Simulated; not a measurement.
# KCu2Se2Ag, ωPBEh: a self-consistent calculation at fixed positions

Program: an electronic-structure code (development build), plane waves with its own PAW datasets. The cell is a crystal's, with a point defect. It was generated, and needn't be a real material.

## Input

Lengths are in Å, energies in eV and positions fractional. Keys for the starting density, mixing and convergence are left out.

```yaml
crystal:
  lattice:
    - [-3.015378, 3.078831, -0.010593]
    - [3.014107, -0.026699, 7.404149]
    - [3.037098, 3.100444, -0.020648]
  atoms:
    - { symbol: K, position: [0.509943, 0.013654, 0.518938] }
    - { symbol: Cu, position: [0.204641, 0.488227, 0.264194], spin: 1.0 }
    - { symbol: Cu, position: [0.732586, 0.496328, 0.731332], spin: 1.0 }
    - { symbol: Se, position: [0.133243, 0.303979, 0.830838] }
    - { symbol: Se, position: [0.917053, 0.721816, 0.111966] }
    - { symbol: Ag, position: [0.686464, 0.43784, 0.263746] }
kpoints:
  mp_grid: { grid: [3, 1, 3], shift: [0, 0, 0] }
magnetization:
  spin_polarized: true
scf:
  occupations: { method: fermi_dirac, width: 0.1039 }
hamiltonian:
  pseudopotentials: { kind: paw }
  xc: wpbeh
total_charge: -2
basis:
  ecutwfc: 420
```

## Result

The hybrid ran on the mesh above. Its free energy and density were then corrected to a 4×3×4 mesh, by adding the change that a PBE run showed between the two meshes.

- Free energy: -33298.2114 eV per cell, -5549.7019 eV per atom (its zero depends on the PAW datasets)
- Valence electrons: 100
- k-points at the start of the run: 5
- Spin: collinear, with every site's spin moment under 0.01 μB

Electrons near each atom are the smooth valence density's integral over a sphere (radii in Å: K 1.40, Cu 1.40, Se 1.40, Ag 1.40). The spheres may overlap, only waves up to 11 Å⁻¹ are summed, and the values aren't ionic charges.

| Atom | Electrons |
|---|---|
| K 1 | 7.91 |
| Cu 2 | 19.31 |
| Cu 3 | 19.14 |
| Se 4 | 15.21 |
| Se 5 | 15.57 |
| Ag 6 | 19.28 |

Long-wave Fourier components of the smooth valence density, as its integral over the cell times exp(-iG·r), in electrons:

| h k l | d, Å | Re | Im |
|---|---|---|---|
| 0 1 0 | 7.409 | -52.2 | -8.61 |
| 0 0 1 | 4.175 | 5.25 | -11.5 |
| 0 1 1 | 4.154 | 6.92 | 17.5 |
| 1 -1 0 | 4.142 | 2.37 | -16.5 |
| 1 0 0 | 4.132 | 10.5 | 11.7 |
| 0 2 0 | 3.704 | 26.2 | 15.7 |
| 0 1 -1 | 3.275 | -15.5 | -6.47 |
| 1 -2 0 | 3.255 | -21.8 | 11.7 |
| 0 2 1 | 3.245 | -19.5 | -9.16 |
| 1 1 0 | 3.239 | -16.9 | -4.96 |
| 1 0 1 | 3.090 | 10.1 | -2.70 |
| 1 -1 -1 | 3.026 | 9.42 | -7.33 |
| 1 -1 1 | 2.862 | 11.6 | 4.16 |
| 1 1 1 | 2.841 | 21.9 | -1.70 |

This state isn't known to be the ground state.
